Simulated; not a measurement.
# Eu3Pd7B2, PBE: a self-consistent calculation at fixed positions

Program: an electronic-structure code (development build), plane waves with its own PAW datasets. The cell is a known structure type with other elements put in, then strained and with its atoms displaced. It was generated, and needn't be a real material.

## Input

Lengths are in Å, energies in eV and positions fractional. Keys for the starting density, mixing and convergence are left out.

```yaml
crystal:
  lattice:
    - [5.484539, -0.007206, -0.035281]
    - [-2.74851, 4.771602, 0.013495]
    - [-2.792887, 1.586348, 7.561483]
  atoms:
    - { symbol: Eu, position: [0.120674, 0.879624, 0.39989] }
    - { symbol: Eu, position: [0.82659, 0.13693, 0.56029] }
    - { symbol: Eu, position: [0.961707, 0.936822, 0.004383] }
    - { symbol: Pd, position: [0.541842, 0.44036, 0.155609] }
    - { symbol: Pd, position: [0.569075, 0.949021, 0.182728] }
    - { symbol: Pd, position: [0.008997, 0.433123, 0.200418] }
    - { symbol: Pd, position: [0.399745, 0.625988, 0.755375] }
    - { symbol: Pd, position: [0.888988, 0.556623, 0.827908] }
    - { symbol: Pd, position: [0.43041, 0.072929, 0.799823] }
    - { symbol: Pd, position: [0.483026, 0.490258, 0.493925] }
    - { symbol: B, position: [0.333837, 0.663214, 0.013365] }
    - { symbol: B, position: [0.604743, 0.32426, 0.983475] }
kpoints:
  mp_grid: { grid: [4, 4, 3], shift: [0.0, 0.0, 0.0] }
magnetization:
  spin_polarized: false
scf:
  occupations: { method: fermi_dirac }
  lower_state_search: "off"
hamiltonian:
  pseudopotentials: { kind: paw }
  xc: pbe
basis:
  ecutwfc: 420
```

## Result

- Free energy: -75406.9940 eV per cell, -6283.9162 eV per atom (its zero depends on the PAW datasets)
- Energy extrapolated to zero smearing: -75405.7430 eV per cell
- Valence electrons: 183
- k-points at the start of the run: 26
- Spin: not polarised

Electrons near each atom are the smooth valence density's integral over a sphere (radii in Å: Eu 1.40, Pd 1.40, B 1.15). The spheres may overlap, only waves up to 11 Å⁻¹ are summed, and the values aren't ionic charges.

| Atom | Electrons |
|---|---|
| Eu 1 | 14.84 |
| Eu 2 | 14.79 |
| Eu 3 | 14.96 |
| Pd 4 | 17.93 |
| Pd 5 | 17.67 |
| Pd 6 | 17.60 |
| Pd 7 | 17.45 |
| Pd 8 | 17.62 |
| Pd 9 | 17.60 |
| Pd 10 | 17.27 |
| B 11 | 3.12 |
| B 12 | 3.44 |

Long-wave Fourier components of the smooth valence density, as its integral over the cell times exp(-iG·r), in electrons:

| h k l | d, Å | Re | Im |
|---|---|---|---|
| 0 0 1 | 7.545 | 12.2 | -1.98 |
| 1 -1 -1 | 4.667 | -12.2 | -7.85 |
| 0 1 0 | 4.667 | -11.5 | 5.52 |
| 1 0 0 | 4.636 | -16.7 | 7.28 |
| 1 0 -1 | 4.398 | -1.38 | 15.0 |
| 0 1 1 | 4.391 | -5.10 | 4.71 |
| 1 -1 0 | 4.371 | -4.29 | -4.02 |
| 0 0 2 | 3.772 | -16.6 | -7.01 |
| 1 -1 -2 | 3.661 | 4.74 | -1.46 |
| 0 1 -1 | 3.649 | 5.88 | 5.40 |
| 1 0 1 | 3.616 | 7.64 | -0.36 |
| 1 0 -2 | 3.296 | 0.89 | -6.97 |
| 0 1 2 | 3.280 | -1.77 | 1.86 |
| 1 -1 1 | 3.263 | -2.70 | -12.5 |

This state isn't known to be the ground state.
